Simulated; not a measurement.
# Ba, HSE06: a self-consistent calculation at fixed positions

Program: an electronic-structure code (development build), plane waves with its own PAW datasets. The cell matches entry 1526650 of the Crystallography Open Database, at 1.188 times its volume per atom.

## Input

Lengths are in Å, energies in eV and positions fractional. Keys for the starting density, mixing and convergence are left out.

```yaml
crystal:
  lattice:
    - [-2.519497, 2.519497, 2.519497]
    - [2.519497, -2.519497, 2.519497]
    - [2.519497, 2.519497, -2.519497]
  atoms:
    - { symbol: Ba, position: [0.0, 0.0, 0.0] }
kpoints:
  mp_grid: { grid: [3, 3, 3], shift: [0, 0, 0] }
magnetization:
  spin_polarized: false
scf:
  occupations: { method: gaussian, width: 0.0484 }
hamiltonian:
  pseudopotentials: { kind: paw }
  xc: hse06
basis:
  ecutwfc: 420
```

## Result

The hybrid ran on the mesh above. Its free energy and density were then corrected to a 5×5×5 mesh, by adding the change that a PBE run showed between the two meshes.

- Free energy: -5954.3091 eV per cell, -5954.3091 eV per atom (its zero depends on the PAW datasets)
- Valence electrons: 10
- k-points at the start of the run: 4
- Spin: not polarised

Electrons near each atom are the smooth valence density's integral over a sphere (radii in Å: Ba 1.40). The spheres may overlap, only waves up to 11 Å⁻¹ are summed, and the values aren't ionic charges.

| Atom | Electrons |
|---|---|
| Ba 1 | 7.31 |

Long-wave Fourier components of the smooth valence density, as its integral over the cell times exp(-iG·r), in electrons:

| h k l | d, Å | Re | Im |
|---|---|---|---|
| 0 0 1 | 3.563 | 4.39 | 0.00 |
| 0 1 0 | 3.563 | 4.39 | 0.00 |
| 0 1 -1 | 3.563 | 4.39 | 0.00 |
| 1 0 0 | 3.563 | 4.39 | 0.00 |
| 1 0 -1 | 3.563 | 4.39 | 0.00 |
| 1 -1 0 | 3.563 | 4.39 | 0.00 |
| 1 1 -1 | 2.519 | 2.43 | 0.00 |
| 1 -1 1 | 2.519 | 2.43 | 0.00 |
| 1 -1 -1 | 2.519 | 2.43 | 0.00 |
| 0 1 1 | 2.057 | 1.14 | 0.00 |
| 0 1 -2 | 2.057 | 1.14 | 0.00 |
| 0 2 -1 | 2.057 | 1.14 | 0.00 |
| 1 0 1 | 2.057 | 1.14 | 0.00 |
| 1 0 -2 | 2.057 | 1.14 | 0.00 |

This state isn't known to be the ground state.
